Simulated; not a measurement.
# Zn2FSb2, r2SCAN: a self-consistent calculation at fixed positions

Program: an electronic-structure code (development build), plane waves with its own PAW datasets. The cell is a known structure type with other elements put in, then strained and with its atoms displaced. It was generated, and needn't be a real material.

## Input

Lengths are in Å, energies in eV and positions fractional. Keys for the starting density, mixing and convergence are left out.

```yaml
crystal:
  lattice:
    - [2.043444, 3.583484, 0.175035]
    - [-2.146185, 3.642801, 0.049778]
    - [0.214775, 0.222556, 7.200813]
  atoms:
    - { symbol: Zn, position: [0.337596, 0.330596, 0.629536] }
    - { symbol: Zn, position: [0.661604, 0.631409, 0.39875] }
    - { symbol: F, position: [0.029341, 0.958261, 0.99282] }
    - { symbol: Sb, position: [0.288693, 0.326104, 0.288941] }
    - { symbol: Sb, position: [0.684513, 0.690904, 0.721851] }
kpoints:
  mp_grid: { grid: [5, 5, 3], shift: [0.0, 0.5, 0.5] }
magnetization:
  spin_polarized: false
scf:
  occupations: { method: fermi_dirac, width: 0.0269 }
  lower_state_search: "off"
hamiltonian:
  pseudopotentials: { kind: paw }
  xc: r2scan
basis:
  ecutwfc: 500
```

## Result

- Free energy: -20456.0971 eV per cell, -4091.2194 eV per atom (its zero depends on the PAW datasets)
- Energy extrapolated to zero smearing: -20456.0935 eV per cell
- Valence electrons: 61
- k-points at the start of the run: 38
- Spin: not polarised

Electrons near each atom are the smooth valence density's integral over a sphere (radii in Å: Zn 1.40, F 0.96, Sb 1.40). The spheres may overlap, only waves up to 11 Å⁻¹ are summed, and the values aren't ionic charges.

| Atom | Electrons |
|---|---|
| Zn 1 | 11.70 |
| Zn 2 | 11.76 |
| F 3 | 6.60 |
| Sb 4 | 13.19 |
| Sb 5 | 13.24 |

Long-wave Fourier components of the smooth valence density, as its integral over the cell times exp(-iG·r), in electrons:

| h k l | d, Å | Re | Im |
|---|---|---|---|
| 0 0 1 | 7.180 | -15.3 | 1.97 |
| 0 1 0 | 3.668 | -13.4 | 0.70 |
| 1 1 0 | 3.607 | -15.7 | -0.85 |
| 0 0 2 | 3.590 | -10.1 | 1.37 |
| 1 0 0 | 3.570 | -10.1 | -1.66 |
| 1 0 1 | 3.309 | 6.44 | -3.10 |
| 1 1 1 | 3.308 | 15.7 | 0.46 |
| 0 1 -1 | 3.295 | 22.6 | 0.52 |
| 0 1 1 | 3.239 | 7.67 | 3.58 |
| 1 1 -1 | 3.144 | 11.6 | 2.86 |
| 1 0 -1 | 3.096 | 20.5 | 0.58 |
| 1 0 2 | 2.644 | 1.93 | 2.20 |
| 1 1 2 | 2.629 | 24.5 | -0.12 |
| 0 1 -2 | 2.594 | 15.7 | 4.21 |

This state isn't known to be the ground state.
